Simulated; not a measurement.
# Si2Ni2Y, HSE06: a self-consistent calculation at fixed positions

Program: an electronic-structure code (development build), plane waves with its own PAW datasets. The cell is strained, with displaced atoms. It was generated, and needn't be a real material.

## Input

Lengths are in Å, energies in eV and positions fractional. Keys for the starting density, mixing and convergence are left out.

```yaml
crystal:
  lattice:
    - [-0.022711, 4.070665, -0.108047]
    - [4.163712, -0.022711, 0.006853]
    - [2.062236, 2.154293, -4.797322]
  atoms:
    - { symbol: Si, position: [0.343301, 0.381249, 0.248009] }
    - { symbol: Si, position: [0.627627, 0.626517, 0.739456] }
    - { symbol: Ni, position: [0.759006, 0.236344, 0.490457], spin: 2.0 }
    - { symbol: Ni, position: [0.259689, 0.740181, 0.499601], spin: 2.0 }
    - { symbol: "Y", position: [0.005607, 0.990413, 0.012447] }
kpoints:
  mp_grid: { grid: [5, 5, 4], shift: [0, 0, 0] }
magnetization:
  spin_polarized: true
scf:
  occupations: { method: cold, width: 0.0589 }
hamiltonian:
  pseudopotentials: { kind: paw }
  xc: hse06
basis:
  ecutwfc: 420
```

## Result

- Free energy: -16802.9737 eV per cell, -3360.5947 eV per atom (its zero depends on the PAW datasets)
- Energy extrapolated to zero smearing: -16802.9739 eV per cell
- Valence electrons: 55
- k-points at the start of the run: 51
- Spin: collinear
- Total spin moment of the cell: about 1.6 μB

Electrons near each atom are the smooth valence density's integral over a sphere (radii in Å: Si 1.40, Ni 1.38, Y 1.40). The spheres may overlap, only waves up to 11 Å⁻¹ are summed, and the values aren't ionic charges. The spin moments are the program's own, from other spheres that don't overlap.

| Atom | Electrons | Spin moment, μB |
|---|---|---|
| Si 1 | 3.69 | 0.02 |
| Si 2 | 3.59 | 0.02 |
| Ni 3 | 17.88 | 0.75 |
| Ni 4 | 17.83 | 0.79 |
| Y 5 | 8.81 | 0.05 |

Long-wave Fourier components of the smooth valence density, as its integral over the cell times exp(-iG·r), in electrons:

| h k l | d, Å | Re | Im |
|---|---|---|---|
| 0 0 1 | 4.742 | -24.2 | -1.62 |
| 0 1 0 | 3.816 | 4.32 | 0.49 |
| 1 0 1 | 3.812 | 4.73 | -1.17 |
| 0 1 1 | 3.808 | 2.90 | -0.28 |
| 1 0 0 | 3.666 | 4.19 | -0.43 |
| 1 -1 0 | 2.925 | -19.8 | 3.36 |
| 1 1 1 | 2.893 | -20.0 | -1.29 |
| 1 0 2 | 2.563 | 3.45 | -0.67 |
| 1 -1 1 | 2.536 | 29.0 | -3.24 |
| 0 1 -1 | 2.521 | 5.29 | 0.54 |
| 0 1 2 | 2.514 | 6.62 | -0.14 |
| 1 1 2 | 2.511 | 28.7 | 1.38 |
| 1 -1 -1 | 2.445 | 27.7 | -4.07 |
| 1 0 -1 | 2.433 | 3.93 | 0.29 |

This state isn't known to be the ground state.
